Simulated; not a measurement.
# Pd5Sn2Al, PBE: a self-consistent calculation at fixed positions

Program: an electronic-structure code (development build), plane waves with its own PAW datasets. The cell is a known structure type with other elements put in, then strained and with its atoms displaced. It was generated, and needn't be a real material.

## Input

Lengths are in Å, energies in eV and positions fractional. Keys for the starting density, mixing and convergence are left out.

```yaml
crystal:
  lattice:
    - [-0.034168, 3.807897, -0.139604]
    - [3.822931, -0.034168, -0.024893]
    - [1.95446, 2.223799, -9.4029]
  atoms:
    - { symbol: Pd, position: [0.005432, 0.016364, 0.021372] }
    - { symbol: Sn, position: [0.183354, 0.17863, 0.650914] }
    - { symbol: Sn, position: [0.855031, 0.721185, 0.382196] }
    - { symbol: Pd, position: [0.600772, 0.066256, 0.801632] }
    - { symbol: Pd, position: [0.040275, 0.608574, 0.818763] }
    - { symbol: Pd, position: [0.430889, 0.985106, 0.15783] }
    - { symbol: Pd, position: [0.89261, 0.397638, 0.151974] }
    - { symbol: Al, position: [0.551142, 0.473706, 0.991167] }
kpoints:
  mp_grid: { grid: [5, 5, 2], shift: [0.5, 0.5, 0.0] }
magnetization:
  spin_polarized: false
scf:
  occupations: { method: fermi_dirac }
  lower_state_search: "off"
hamiltonian:
  pseudopotentials: { kind: paw }
  xc: pbe
basis:
  ecutwfc: 420
```

## Result

- Free energy: -47445.0489 eV per cell, -5930.6311 eV per atom (its zero depends on the PAW datasets)
- Energy extrapolated to zero smearing: -47445.0002 eV per cell
- Valence electrons: 121
- k-points at the start of the run: 26
- Spin: not polarised

Electrons near each atom are the smooth valence density's integral over a sphere (radii in Å: Pd 1.40, Sn 1.40, Al 1.40). The spheres may overlap, only waves up to 11 Å⁻¹ are summed, and the values aren't ionic charges.

| Atom | Electrons |
|---|---|
| Pd 1 | 18.52 |
| Sn 2 | 12.71 |
| Sn 3 | 12.13 |
| Pd 4 | 17.89 |
| Pd 5 | 17.94 |
| Pd 6 | 18.16 |
| Pd 7 | 18.28 |
| Al 8 | 3.45 |

Long-wave Fourier components of the smooth valence density, as its integral over the cell times exp(-iG·r), in electrons:

| h k l | d, Å | Re | Im |
|---|---|---|---|
| 0 0 1 | 9.301 | 34.2 | 3.13 |
| 0 0 2 | 4.651 | -19.0 | -10.6 |
| 1 0 1 | 3.777 | 16.9 | 2.89 |
| 0 1 1 | 3.754 | 16.8 | -3.21 |
| 0 1 0 | 3.734 | 19.2 | -4.60 |
| 1 0 0 | 3.671 | 22.5 | 6.04 |
| 1 0 2 | 3.351 | -2.06 | 1.62 |
| 0 1 2 | 3.274 | -19.8 | -8.06 |
| 0 1 -1 | 3.234 | 6.60 | -7.31 |
| 1 0 -1 | 3.140 | -1.66 | 1.41 |
| 0 0 3 | 3.100 | -20.0 | -24.1 |
| 1 0 3 | 2.761 | 24.6 | -13.6 |
| 1 -1 0 | 2.720 | -17.6 | -11.4 |
| 0 1 3 | 2.685 | 14.4 | -5.72 |

This state isn't known to be the ground state.
